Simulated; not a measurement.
# Be, a composed functional: a self-consistent calculation at fixed positions

Program: an electronic-structure code (development build), plane waves with its own PAW datasets. The cell is a known structure type with other elements put in, then strained and with its atoms displaced. It was generated, and needn't be a real material.

## Input

Lengths are in Å, energies in eV and positions fractional. Keys for the starting density, mixing and convergence are left out.

```yaml
crystal:
  lattice:
    - [-1.539736, 1.547694, 1.642649]
    - [1.517287, -1.510628, 1.583134]
    - [1.56039, 1.531283, -1.605583]
  atoms:
    - { symbol: Be, position: [0.932722, 0.909665, 0.915666] }
kpoints:
  mp_grid: { grid: [5, 5, 5], shift: [0, 0, 0] }
magnetization:
  spin_polarized: false
scf:
  occupations: { method: gaussian, width: 0.029 }
hamiltonian:
  pseudopotentials: { kind: paw }
  xc: { preset: r2scan0, exx: 0.185 }
basis:
  ecutwfc: 500
```

## Result

The hybrid ran on the mesh above. Its free energy and density were then corrected to a 8×8×8 mesh, by adding the change that an r2SCAN run showed between the two meshes.

- Free energy: -92.2355 eV per cell, -92.2355 eV per atom (its zero depends on the PAW datasets)
- Valence electrons: 2
- k-points at the start of the run: 63
- Spin: not polarised

Electrons near each atom are the smooth valence density's integral over a sphere (radii in Å: Be 1.31). The spheres may overlap, only waves up to 11 Å⁻¹ are summed, and the values aren't ionic charges.

| Atom | Electrons |
|---|---|
| Be 1 | 1.29 |

Long-wave Fourier components of the smooth valence density, as its integral over the cell times exp(-iG·r), in electrons:

| h k l | d, Å | Re | Im |
|---|---|---|---|
| 1 0 0 | 2.253 | 0.05 | 0.02 |
| 1 0 -1 | 2.243 | 0.05 | -0.01 |
| 0 1 0 | 2.210 | 0.02 | 0.01 |
| 1 1 -1 | 1.612 | -0.03 | -0.02 |
| 1 -1 1 | 1.539 | -0.04 | -0.01 |
| 1 -1 -1 | 1.539 | -0.03 | 0.03 |
| 2 0 -1 | 1.309 | -0.02 | -0.01 |
| 1 1 0 | 1.303 | -0.01 | -0.02 |
| 1 1 -2 | 1.295 | -0.03 | 0.00 |
| 1 0 1 | 1.279 | -0.01 | -0.02 |
| 0 2 -1 | 1.276 | -0.02 | -0.02 |
| 2 -1 0 | 1.273 | -0.03 | -0.01 |
| 1 0 -2 | 1.273 | -0.02 | 0.02 |
| 2 -1 -1 | 1.271 | -0.03 | 0.01 |

This state isn't known to be the ground state.
